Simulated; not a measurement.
# Te2Sn2Lu2, PBE: a self-consistent calculation at fixed positions

Program: an electronic-structure code (development build), plane waves with its own PAW datasets. The cell is a known structure type with other elements put in, then strained and with its atoms displaced. It was generated, and needn't be a real material.

## Input

Lengths are in Å, energies in eV and positions fractional. Keys for the starting density, mixing and convergence are left out.

```yaml
crystal:
  lattice:
    - [4.363155, 0.006645, -0.024107]
    - [0.006645, 4.381668, 0.036828]
    - [-0.051678, 0.078948, 9.119985]
  atoms:
    - { symbol: Te, position: [0.01295, 0.525165, 0.625636] }
    - { symbol: Te, position: [0.543631, 0.027865, 0.37423] }
    - { symbol: Sn, position: [0.007581, 0.979363, 0.96946] }
    - { symbol: Sn, position: [0.529271, 0.537363, 0.986107] }
    - { symbol: Lu, position: [0.960274, 0.495159, 0.271427] }
    - { symbol: Lu, position: [0.517711, 0.014084, 0.718784] }
kpoints:
  mp_grid: { grid: [4, 4, 2], shift: [0.5, 0.5, 0.0] }
magnetization:
  spin_polarized: false
scf:
  occupations: { method: fermi_dirac }
  lower_state_search: "off"
hamiltonian:
  pseudopotentials: { kind: paw }
  xc: pbe
basis:
  ecutwfc: 420
```

## Result

- Free energy: -55477.5799 eV per cell, -9246.2633 eV per atom (its zero depends on the PAW datasets)
- Energy extrapolated to zero smearing: -55477.5177 eV per cell
- Valence electrons: 110
- k-points at the start of the run: 16
- Spin: not polarised

Electrons near each atom are the smooth valence density's integral over a sphere (radii in Å: Te 1.40, Sn 1.40, Lu 1.40). The spheres may overlap, only waves up to 11 Å⁻¹ are summed, and the values aren't ionic charges.

| Atom | Electrons |
|---|---|
| Te 1 | 14.15 |
| Te 2 | 14.17 |
| Sn 3 | 12.26 |
| Sn 4 | 12.27 |
| Lu 5 | 22.73 |
| Lu 6 | 22.78 |

Long-wave Fourier components of the smooth valence density, as its integral over the cell times exp(-iG·r), in electrons:

| h k l | d, Å | Re | Im |
|---|---|---|---|
| 0 0 1 | 9.119 | -3.08 | 3.39 |
| 0 0 2 | 4.559 | -18.6 | 3.48 |
| 0 1 0 | 4.381 | 0.15 | 1.20 |
| 1 0 0 | 4.363 | 0.01 | 11.1 |
| 0 1 1 | 3.976 | -3.17 | 27.6 |
| 1 0 -1 | 3.953 | -4.58 | 19.5 |
| 0 1 -1 | 3.923 | 0.98 | -19.2 |
| 1 0 1 | 3.918 | 6.43 | -22.0 |
| 0 1 2 | 3.186 | 2.48 | 14.8 |
| 1 0 -2 | 3.170 | 3.42 | 1.43 |
| 1 0 2 | 3.135 | -4.57 | -11.1 |
| 0 1 -2 | 3.132 | -1.69 | -4.77 |
| 1 1 0 | 3.096 | -35.9 | 2.37 |
| 1 -1 0 | 3.087 | -37.0 | -4.24 |

This state isn't known to be the ground state.
